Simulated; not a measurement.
# RuFO2, PBE +U with spin-orbit coupling: a self-consistent calculation at fixed positions

Program: an electronic-structure code (development build), plane waves with its own PAW datasets. The cell is a known structure type with other elements put in, at an estimated volume. It was generated, and needn't be a real material.

## Input

Lengths are in Å, energies in eV and positions fractional. Keys for the starting density, mixing and convergence are left out.

```yaml
crystal:
  lattice:
    - [1.373629, 2.379195, 0.0]
    - [-1.373629, 2.379195, 0.0]
    - [0.0, -1.586127, 5.00378]
  atoms:
    - { symbol: Ru, position: [0.5, 0.5, 0.5], spin: 2, spin_axis: [0.0, -0.30217, 0.95325] }
    - { symbol: F, position: [0.0, 0.0, 0.0] }
    - { symbol: O, position: [0.235, 0.235, 0.705] }
    - { symbol: O, position: [0.765, 0.765, 0.295] }
kpoints:
  mp_grid: { grid: [8, 8, 4], shift: [0.5, 0.5, 0.5] }
magnetization:
  noncollinear: true
  spin_orbit: true
scf:
  occupations: { method: fermi_dirac }
hamiltonian:
  pseudopotentials: { kind: paw_fr }
  xc: pbe
  hubbard:
    projectors: all-electron-ortho-atomic
    sites: [{ species: Ru, l: d, u_eff: 2.15 }]
basis:
  ecutwfc: 420
```

## Result

- Free energy: -7813.1383 eV per cell, -1953.2846 eV per atom (its zero depends on the PAW datasets)
- Energy extrapolated to zero smearing: -7813.0921 eV per cell
- Valence electrons: 35
- k-points at the start of the run: 72
- Spin: spinor wavefunctions
- Total spin moment of the cell: about (0.0, -0.5, 0.0) μB

Electrons near each atom are the smooth valence density's integral over a sphere (radii in Å: Ru 1.40, F 0.96, O 0.95). The spheres may overlap, only waves up to 11 Å⁻¹ are summed, and the values aren't ionic charges. The spin moments are the program's own, under a smooth weight round each atom that overlaps its neighbours', so an atom can show some of a neighbour's spin and they needn't add up to the total.

| Atom | Electrons | Spin moment (x, y, z), μB |
|---|---|---|
| Ru 1 | 16.90 | 0.00, -0.59, 0.00 |
| F 2 | 6.56 | 0.00, 0.23, 0.00 |
| O 3 | 5.82 | 0.00, -0.14, 0.00 |
| O 4 | 5.82 | 0.00, -0.14, 0.00 |

Eigenvalues of the Hubbard occupation matrices (spin and orbital together):

- Ru 1 4d: 0.44 0.44 0.47 0.47 0.62 0.63 0.73 0.81 0.91 0.91

Long-wave Fourier components of the smooth valence density, as its integral over the cell times exp(-iG·r), in electrons:

| h k l | d, Å | Re | Im |
|---|---|---|---|
| 0 0 1 | 5.004 | -9.39 | 0.00 |
| 0 0 2 | 2.502 | 6.48 | 0.00 |
| 0 1 0 | 2.350 | -2.06 | 0.00 |
| 1 0 0 | 2.350 | -2.06 | 0.00 |
| 1 1 -1 | 2.350 | -2.06 | 0.00 |
| 1 1 0 | 2.268 | 4.68 | 0.00 |
| 0 1 -1 | 2.268 | 4.68 | 0.00 |
| 1 0 -1 | 2.268 | 4.68 | 0.00 |
| 0 1 1 | 2.009 | 15.4 | 0.00 |
| 1 0 1 | 2.009 | 15.4 | 0.00 |
| 1 1 -2 | 2.009 | 15.4 | 0.00 |
| 1 1 1 | 1.865 | 1.01 | 0.00 |
| 0 1 -2 | 1.865 | 1.01 | 0.00 |
| 1 0 -2 | 1.865 | 1.01 | 0.00 |

This state isn't known to be the ground state.
